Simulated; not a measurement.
# As2Hg2Na, PBE with spin-orbit coupling: a self-consistent calculation at fixed positions

Program: an electronic-structure code (development build), plane waves with its own PAW datasets. The cell is a crystal's, with a point defect. It was generated, and needn't be a real material.

## Input

Lengths are in Å, energies in eV and positions fractional. Keys for the starting density, mixing and convergence are left out.

```yaml
crystal:
  lattice:
    - [2.129776, 3.538455, -0.020816]
    - [-1.879124, 3.393741, -0.022501]
    - [0.003732, -0.055368, 9.076019]
  atoms:
    - { symbol: As, position: [0.329479, 0.317811, 0.261968] }
    - { symbol: As, position: [0.733009, 0.651501, 0.752923] }
    - { symbol: Hg, position: [0.322691, 0.311316, 0.751269] }
    - { symbol: Hg, position: [0.690341, 0.666809, 0.269764] }
    - { symbol: Na, position: [0.081143, 0.989706, 0.532154] }
kpoints:
  mp_grid: { grid: [5, 5, 2], shift: [0.0, 0.5, 0.5] }
magnetization:
  noncollinear: true
  spin_orbit: true
scf:
  occupations: { method: cold, width: 0.0172 }
hamiltonian:
  pseudopotentials: { kind: paw_fr }
  xc: pbe
basis:
  ecutwfc: 420
```

## Result

- Free energy: -38903.4574 eV per cell, -7780.6915 eV per atom (its zero depends on the PAW datasets)
- Energy extrapolated to zero smearing: -38903.4572 eV per cell
- Valence electrons: 79
- k-points at the start of the run: 25
- Spin: spinor wavefunctions, with every site's spin moment under 0.01 μB

Electrons near each atom are the smooth valence density's integral over a sphere (radii in Å: As 1.40, Hg 1.40, Na 1.40). The spheres may overlap, only waves up to 11 Å⁻¹ are summed, and the values aren't ionic charges.

| Atom | Electrons |
|---|---|
| As 1 | 14.68 |
| As 2 | 14.89 |
| Hg 3 | 19.23 |
| Hg 4 | 19.11 |
| Na 5 | 8.34 |

Long-wave Fourier components of the smooth valence density, as its integral over the cell times exp(-iG·r), in electrons:

| h k l | d, Å | Re | Im |
|---|---|---|---|
| 0 0 1 | 9.075 | -11.3 | 1.90 |
| 0 0 2 | 4.538 | -49.0 | 3.48 |
| 1 0 0 | 3.577 | -11.8 | -1.68 |
| 1 1 0 | 3.459 | -26.4 | -2.05 |
| 0 1 0 | 3.360 | -15.7 | -1.38 |
| 1 0 -1 | 3.334 | -10.1 | -1.60 |
| 1 0 1 | 3.322 | 0.17 | 6.72 |
| 1 1 -1 | 3.246 | -0.65 | 4.45 |
| 1 1 1 | 3.219 | -8.71 | 2.52 |
| 0 1 -1 | 3.159 | -10.7 | -2.19 |
| 0 1 1 | 3.144 | -0.50 | 0.10 |
| 0 0 3 | 3.025 | 0.66 | 2.67 |
| 1 0 -2 | 2.816 | 23.0 | -0.07 |
| 1 0 2 | 2.802 | 17.2 | -8.23 |

A later search on this cell and these settings reached a state 1.6 meV per atom lower, so the state above isn't the ground state.
